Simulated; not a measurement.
# Br2O8Cu4As2, PBE +U: a self-consistent calculation at fixed positions

Program: an electronic-structure code (development build), plane waves with its own PAW datasets. The cell is a known structure type with other elements put in, at an estimated volume. It was generated, and needn't be a real material.

## Input

Lengths are in Å, energies in eV and positions fractional. Keys for the starting density, mixing and convergence are left out.

```yaml
crystal:
  lattice:
    - [7.049518, 0.0, 0.0]
    - [0.0, 6.754294, 0.0]
    - [-0.098757, 0.0, 5.051687]
  atoms:
    - { symbol: Br, position: [0.2426, 0.25, 0.8376] }
    - { symbol: Br, position: [0.7574, 0.75, 0.1624] }
    - { symbol: O, position: [0.199, 0.5454, 0.3062] }
    - { symbol: O, position: [0.801, 0.0454, 0.6938] }
    - { symbol: O, position: [0.801, 0.4546, 0.6938] }
    - { symbol: O, position: [0.199, 0.9546, 0.3062] }
    - { symbol: Cu, position: [0.0, 0.0, 0.0], spin: 1.0 }
    - { symbol: Cu, position: [0.0, 0.5, 0.0], spin: 1.0 }
    - { symbol: O, position: [0.4496, 0.75, 0.6697] }
    - { symbol: O, position: [0.5504, 0.25, 0.3303] }
    - { symbol: O, position: [0.0636, 0.75, 0.7582] }
    - { symbol: O, position: [0.9364, 0.25, 0.2418] }
    - { symbol: Cu, position: [0.2735, 0.25, 0.3538], spin: 1.0 }
    - { symbol: Cu, position: [0.7265, 0.75, 0.6462], spin: 1.0 }
    - { symbol: As, position: [0.2471, 0.75, 0.5085] }
    - { symbol: As, position: [0.7529, 0.25, 0.4915] }
kpoints:
  mp_grid: { grid: [3, 3, 4], shift: [0.0, 0.0, 0.0] }
magnetization:
  spin_polarized: true
scf:
  occupations: { method: fermi_dirac, width: 0.0286 }
hamiltonian:
  pseudopotentials: { kind: paw }
  xc: pbe
  hubbard:
    sites: [{ species: Cu, l: d, u_eff: 2.3 }]
    projectors: all-electron-ortho-atomic
basis:
  ecutwfc: 420
```

## Result

- Free energy: -46307.9910 eV per cell, -2894.2494 eV per atom (its zero depends on the PAW datasets)
- Energy extrapolated to zero smearing: -46307.9779 eV per cell
- Valence electrons: 168
- k-points at the start of the run: 14
- Spin: collinear
- Total spin moment of the cell: about 4.0 μB

Electrons near each atom are the smooth valence density's integral over a sphere (radii in Å: Br 1.40, O 0.95, Cu 1.40, As 1.40). The spheres may overlap, only waves up to 11 Å⁻¹ are summed, and the values aren't ionic charges. The spin moments are the program's own, from other spheres that don't overlap.

| Atom | Electrons | Spin moment, μB |
|---|---|---|
| Br 1 | 6.19 | 0.14 |
| Br 2 | 6.19 | 0.14 |
| O 3 | 5.70 | 0.14 |
| O 4 | 5.70 | 0.14 |
| O 5 | 5.70 | 0.14 |
| O 6 | 5.70 | 0.14 |
| Cu 7 | 18.46 | 0.59 |
| Cu 8 | 18.46 | 0.59 |
| O 9 | 5.79 | 0.09 |
| O 10 | 5.79 | 0.09 |
| O 11 | 5.64 | 0.21 |
| O 12 | 5.64 | 0.21 |
| Cu 13 | 18.56 | 0.54 |
| Cu 14 | 18.56 | 0.54 |
| As 15 | 16.20 | 0.00 |
| As 16 | 16.20 | 0.00 |

Long-wave Fourier components of the smooth valence density, as its integral over the cell times exp(-iG·r), in electrons:

| h k l | d, Å | Re | Im |
|---|---|---|---|
| 1 0 0 | 7.048 | 38.3 | 0.00 |
| 0 0 1 | 5.052 | -18.3 | 0.00 |
| 1 1 0 | 4.877 | -5.25 | 0.00 |
| 1 -1 0 | 4.877 | 5.25 | 0.00 |
| 1 0 -1 | 4.144 | 66.1 | 0.00 |
| 1 0 1 | 4.069 | 9.43 | 0.00 |
| 0 1 1 | 4.045 | -33.2 | 0.00 |
| 0 1 -1 | 4.045 | 33.2 | 0.00 |
| 1 1 -1 | 3.533 | -14.5 | 0.00 |
| 1 -1 -1 | 3.533 | 14.5 | 0.00 |
| 2 0 0 | 3.524 | -28.1 | 0.00 |
| 1 1 1 | 3.485 | -4.84 | 0.00 |
| 1 -1 1 | 3.485 | 4.84 | 0.00 |
| 0 2 0 | 3.377 | -30.7 | 0.00 |

This state isn't known to be the ground state.
